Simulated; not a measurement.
# F3BaMn, HSE06: a self-consistent calculation at fixed positions

Program: an electronic-structure code (development build), plane waves with its own PAW datasets. The cell is a known structure type with other elements put in, then strained and with its atoms displaced. It was generated, and needn't be a real material.

## Input

Lengths are in Å, energies in eV and positions fractional. Keys for the starting density, mixing and convergence are left out.

```yaml
crystal:
  lattice:
    - [4.061437, -0.016878, -0.109552]
    - [-0.016878, 4.100795, -0.112395]
    - [-0.109552, -0.112395, 4.204834]
  atoms:
    - { symbol: F, position: [0.494087, 0.990691, 0.003421] }
    - { symbol: F, position: [0.00587, 0.497969, 0.990173] }
    - { symbol: F, position: [0.998509, 0.015066, 0.510696] }
    - { symbol: Ba, position: [0.488431, 0.51292, 0.501688] }
    - { symbol: Mn, position: [0.997531, 0.00629, 0.009151], spin: 4.5 }
kpoints:
  mp_grid: { grid: [3, 3, 3], shift: [0, 0, 0] }
magnetization:
  spin_polarized: true
scf:
  occupations: { method: fermi_dirac }
hamiltonian:
  pseudopotentials: { kind: paw }
  xc: hse06
basis:
  ecutwfc: 420
```

## Result

The hybrid ran on the mesh above. Its free energy and density were then corrected to a 5×5×4 mesh, by adding the change that a PBE run showed between the two meshes.

- Free energy: -12280.9367 eV per cell, -2456.1873 eV per atom (its zero depends on the PAW datasets)
- Valence electrons: 46
- k-points at the start of the run: 14
- Spin: collinear
- Total spin moment of the cell: about 4.3 μB

Electrons near each atom are the smooth valence density's integral over a sphere (radii in Å: F 0.96, Ba 1.40, Mn 1.40). The spheres may overlap, only waves up to 11 Å⁻¹ are summed, and the values aren't ionic charges. The spin moments are the program's own, from other spheres that don't overlap.

| Atom | Electrons | Spin moment, μB |
|---|---|---|
| F 1 | 6.80 | 0.06 |
| F 2 | 6.79 | 0.06 |
| F 3 | 6.78 | 0.05 |
| Ba 4 | 7.41 | -0.09 |
| Mn 5 | 14.62 | 3.84 |

Long-wave Fourier components of the smooth valence density, as its integral over the cell times exp(-iG·r), in electrons:

| h k l | d, Å | Re | Im |
|---|---|---|---|
| 0 0 1 | 4.196 | 12.8 | 0.03 |
| 0 1 0 | 4.096 | 12.9 | -0.34 |
| 1 0 0 | 4.057 | 12.9 | -0.60 |
| 0 1 -1 | 3.014 | 8.47 | 0.81 |
| 1 0 -1 | 2.998 | 8.39 | -0.24 |
| 1 -1 0 | 2.898 | 8.01 | 2.01 |
| 1 1 0 | 2.868 | 7.82 | -1.12 |
| 0 1 1 | 2.854 | 7.84 | -0.60 |
| 1 0 1 | 2.842 | 7.76 | 0.12 |
| 1 1 -1 | 2.456 | -7.42 | 0.24 |
| 1 -1 1 | 2.385 | -7.16 | -0.33 |
| 1 -1 -1 | 2.384 | -7.11 | 0.42 |
| 1 1 1 | 2.288 | -6.79 | -0.49 |
| 0 0 2 | 2.098 | 21.8 | -1.18 |

This state isn't known to be the ground state.
